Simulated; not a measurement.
# Ho2Au2Ge2Ni2Ga2Fe4, PBE: a self-consistent calculation at fixed positions

Program: an electronic-structure code (development build), plane waves with its own PAW datasets. The cell is a stack of two films. It was generated, and needn't be a real material.

## Input

Lengths are in Å, energies in eV and positions fractional. Keys for the starting density, mixing and convergence are left out.

```yaml
crystal:
  lattice:
    - [4.270529, 0.022034, -0.012993]
    - [-2.154346, -3.712293, 0.01617]
    - [-0.046323, -0.039821, 15.335916]
  atoms:
    - { symbol: Ho, position: [0.86022, 0.407228, 0.461929] }
    - { symbol: Ho, position: [0.866786, 0.398691, 0.201552] }
    - { symbol: Au, position: [0.527723, 0.71844, 0.094421] }
    - { symbol: Au, position: [0.186069, 0.063571, 0.351423] }
    - { symbol: Ge, position: [0.52799, 0.731664, 0.308927] }
    - { symbol: Ge, position: [0.19367, 0.066903, 0.056432] }
    - { symbol: Ni, position: [0.197726, 0.177954, 0.681396] }
    - { symbol: Ni, position: [0.521756, 0.843273, 0.883492] }
    - { symbol: Ga, position: [0.535848, 0.848639, 0.57916] }
    - { symbol: Ga, position: [0.848876, 0.502567, 0.782512] }
    - { symbol: Fe, position: [0.863239, 0.508335, 0.632217] }
    - { symbol: Fe, position: [0.201902, 0.181737, 0.833642] }
    - { symbol: Fe, position: [0.528692, 0.839739, 0.731716] }
    - { symbol: Fe, position: [0.862967, 0.514788, 0.933401] }
kpoints:
  mp_grid: { grid: [5, 5, 2], shift: [0.0, 0.0, 0.0] }
magnetization:
  spin_polarized: false
scf:
  occupations: { method: fermi_dirac }
  lower_state_search: "off"
hamiltonian:
  pseudopotentials: { kind: paw }
  xc: pbe
basis:
  ecutwfc: 420
```

## Result

- Free energy: -94689.3886 eV per cell, -6763.5278 eV per atom (its zero depends on the PAW datasets)
- Energy extrapolated to zero smearing: -94688.4310 eV per cell
- Valence electrons: 234
- k-points at the start of the run: 26
- Spin: not polarised

Electrons near each atom are the smooth valence density's integral over a sphere (radii in Å: Ho 1.40, Au 1.40, Ge 1.40, Ni 1.38, Ga 1.40, Fe 1.40). The spheres may overlap, only waves up to 11 Å⁻¹ are summed, and the values aren't ionic charges.

| Atom | Electrons |
|---|---|
| Ho 1 | 19.00 |
| Ho 2 | 18.96 |
| Au 3 | 18.06 |
| Au 4 | 18.05 |
| Ge 5 | 13.12 |
| Ge 6 | 12.94 |
| Ni 7 | 17.63 |
| Ni 8 | 17.57 |
| Ga 9 | 12.20 |
| Ga 10 | 12.49 |
| Fe 11 | 15.83 |
| Fe 12 | 15.65 |
| Fe 13 | 15.89 |
| Fe 14 | 15.42 |

Long-wave Fourier components of the smooth valence density, as its integral over the cell times exp(-iG·r), in electrons:

| h k l | d, Å | Re | Im |
|---|---|---|---|
| 0 0 1 | 15.336 | 5.51 | 26.6 |
| 0 0 2 | 7.668 | -24.3 | 3.17 |
| 0 0 3 | 5.112 | 6.21 | -7.37 |
| 0 0 4 | 3.834 | -27.8 | -0.75 |
| 1 -1 0 | 3.716 | -13.1 | 0.67 |
| 0 1 0 | 3.701 | -9.52 | 5.26 |
| 1 0 0 | 3.683 | -0.94 | 12.7 |
| 1 -1 -1 | 3.618 | 10.4 | 3.91 |
| 1 -1 1 | 3.605 | 10.8 | 5.41 |
| 0 1 1 | 3.602 | 2.89 | 17.8 |
| 0 1 -1 | 3.594 | 4.59 | 7.74 |
| 1 0 -1 | 3.583 | -13.8 | -1.38 |
| 1 0 1 | 3.579 | -8.40 | -9.99 |
| 1 -1 -2 | 3.354 | -17.4 | -9.76 |

This state isn't known to be the ground state.
